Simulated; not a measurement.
# C8Ca4, r2SCAN: a self-consistent calculation at fixed positions

Program: an electronic-structure code (development build), plane waves with its own PAW datasets. The cell is strained, with displaced atoms. It was generated, and needn't be a real material.

## Input

Lengths are in Å, energies in eV and positions fractional. Keys for the starting density, mixing and convergence are left out.

```yaml
crystal:
  lattice:
    - [4.19292929, 5.88439166, 0.00616911]
    - [4.21012036, -5.91127986, 0.00282336]
    - [0.16657231, 0.23084612, -3.92440403]
  atoms:
    - { symbol: C, position: [0.30208565, 0.05793785, 0.80329914] }
    - { symbol: C, position: [0.6704198, 0.93376621, 0.20847161] }
    - { symbol: Ca, position: [0.50793728, 0.22961627, 0.29247769] }
    - { symbol: Ca, position: [0.50064207, 0.76851352, 0.72379549] }
    - { symbol: Ca, position: [0.98798217, 0.78024445, 0.20910228] }
    - { symbol: Ca, position: [0.00593726, 0.23632521, 0.8181923] }
    - { symbol: C, position: [0.20478983, 0.96069125, 0.69491665] }
    - { symbol: C, position: [0.80328531, 0.05855883, 0.323087] }
    - { symbol: C, position: [0.76822778, 0.44005003, 0.66627555] }
    - { symbol: C, position: [0.2390567, 0.5540383, 0.32142503] }
    - { symbol: C, position: [0.74970898, 0.5674989, 0.80618531] }
    - { symbol: C, position: [0.24308432, 0.42363689, 0.17488004] }
kpoints:
  mp_grid: { grid: [3, 3, 5], shift: [0.0, 0.5, 0.5] }
magnetization:
  spin_polarized: false
scf:
  occupations: { method: cold, width: 0.0405 }
  lower_state_search: "off"
hamiltonian:
  pseudopotentials: { kind: paw }
  xc: r2scan
total_charge: -1
basis:
  ecutwfc: 500
```

## Result

- Free energy: -9282.1644 eV per cell, -773.5137 eV per atom (its zero depends on the PAW datasets)
- Energy extrapolated to zero smearing: -9282.1647 eV per cell
- Valence electrons: 73
- k-points at the start of the run: 23
- Spin: not polarised

Electrons near each atom are the smooth valence density's integral over a sphere (radii in Å: C 1.06, Ca 1.40). The spheres may overlap, only waves up to 11 Å⁻¹ are summed, and the values aren't ionic charges.

| Atom | Electrons |
|---|---|
| C 1 | 5.25 |
| C 2 | 4.50 |
| Ca 3 | 8.45 |
| Ca 4 | 8.51 |
| Ca 5 | 8.44 |
| Ca 6 | 8.52 |
| C 7 | 5.24 |
| C 8 | 4.47 |
| C 9 | 4.66 |
| C 10 | 4.64 |
| C 11 | 4.67 |
| C 12 | 4.70 |

Long-wave Fourier components of the smooth valence density, as its integral over the cell times exp(-iG·r), in electrons:

| h k l | d, Å | Re | Im |
|---|---|---|---|
| 0 1 0 | 6.859 | 4.78 | -0.68 |
| 1 0 0 | 6.813 | 0.11 | 0.43 |
| 1 -1 0 | 5.888 | 0.52 | 0.45 |
| 1 1 0 | 4.198 | -2.36 | -1.12 |
| 0 0 1 | 3.925 | 0.62 | -0.02 |
| 1 -2 0 | 3.565 | 0.39 | -2.29 |
| 2 -1 0 | 3.546 | 4.76 | -0.86 |
| 1 0 1 | 3.505 | 5.80 | -1.19 |
| 0 2 0 | 3.429 | -8.33 | 1.10 |
| 0 1 -1 | 3.407 | 0.57 | 0.04 |
| 2 0 0 | 3.407 | 5.51 | -0.60 |
| 0 1 1 | 3.406 | -0.43 | -0.78 |
| 1 -1 1 | 3.358 | -0.48 | 1.43 |
| 1 0 -1 | 3.306 | 4.24 | -0.88 |

This state isn't known to be the ground state.
